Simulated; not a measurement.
# Au4Sb8, a composed functional: a self-consistent calculation at fixed positions

Program: an electronic-structure code (development build), plane waves with its own PAW datasets. The cell is strained, with displaced atoms. It was generated, and needn't be a real material.

## Input

Lengths are in Å, energies in eV and positions fractional. Keys for the starting density, mixing and convergence are left out.

```yaml
crystal:
  lattice:
    - [6.720656, -0.035009, -0.049372]
    - [-0.035009, 6.564518, -0.000644]
    - [-0.049372, -0.000644, 6.375656]
  atoms:
    - { symbol: Au, position: [0.940487, 0.03229, 0.008378] }
    - { symbol: Au, position: [0.494919, 0.992593, 0.510447] }
    - { symbol: Au, position: [0.516612, 0.465334, 0.971778] }
    - { symbol: Au, position: [0.006805, 0.463036, 0.51328] }
    - { symbol: Sb, position: [0.387443, 0.346245, 0.359157] }
    - { symbol: Sb, position: [0.115475, 0.603172, 0.847637] }
    - { symbol: Sb, position: [0.848231, 0.095623, 0.627981] }
    - { symbol: Sb, position: [0.640692, 0.841524, 0.069558] }
    - { symbol: Sb, position: [0.60333, 0.636854, 0.603074] }
    - { symbol: Sb, position: [0.821472, 0.366697, 0.127494] }
    - { symbol: Sb, position: [0.116066, 0.808803, 0.361999] }
    - { symbol: Sb, position: [0.382091, 0.063798, 0.849934] }
kpoints:
  mp_grid: { grid: [3, 3, 3], shift: [0.0, 0.0, 0.0] }
magnetization:
  spin_polarized: false
scf:
  occupations: { method: fermi_dirac }
  lower_state_search: "off"
hamiltonian:
  pseudopotentials: { kind: paw }
  xc: { exchange: { rpbe: 0.78, pbe: 0.22 }, correlation: pbe }
basis:
  ecutwfc: 420
```

## Result

- Free energy: -104566.3138 eV per cell, -8713.8595 eV per atom (its zero depends on the PAW datasets)
- Energy extrapolated to zero smearing: -104566.2310 eV per cell
- Valence electrons: 196
- k-points at the start of the run: 14
- Spin: not polarised

Electrons near each atom are the smooth valence density's integral over a sphere (radii in Å: Au 1.40, Sb 1.40). The spheres may overlap, only waves up to 11 Å⁻¹ are summed, and the values aren't ionic charges.

| Atom | Electrons |
|---|---|
| Au 1 | 18.21 |
| Au 2 | 18.31 |
| Au 3 | 18.19 |
| Au 4 | 18.15 |
| Sb 5 | 13.15 |
| Sb 6 | 13.14 |
| Sb 7 | 13.22 |
| Sb 8 | 13.34 |
| Sb 9 | 13.21 |
| Sb 10 | 13.40 |
| Sb 11 | 13.06 |
| Sb 12 | 13.32 |

Long-wave Fourier components of the smooth valence density, as its integral over the cell times exp(-iG·r), in electrons:

| h k l | d, Å | Re | Im |
|---|---|---|---|
| 1 0 0 | 6.720 | -6.60 | 12.5 |
| 0 1 0 | 6.564 | 0.00 | -2.21 |
| 0 0 1 | 6.375 | -0.25 | 8.15 |
| 1 -1 0 | 4.721 | -8.09 | 6.26 |
| 1 1 0 | 4.671 | 0.40 | 4.98 |
| 1 0 -1 | 4.660 | -2.51 | 16.3 |
| 1 0 1 | 4.590 | 0.03 | 8.23 |
| 0 1 -1 | 4.574 | 5.13 | -7.27 |
| 0 1 1 | 4.573 | -1.19 | 1.79 |
| 1 -1 -1 | 3.813 | 35.0 | 5.44 |
| 1 1 -1 | 3.787 | 25.7 | 7.04 |
| 1 -1 1 | 3.775 | 18.2 | -5.04 |
| 1 1 1 | 3.749 | 30.5 | -7.41 |
| 2 0 0 | 3.360 | 43.5 | 3.66 |

This state isn't known to be the ground state.
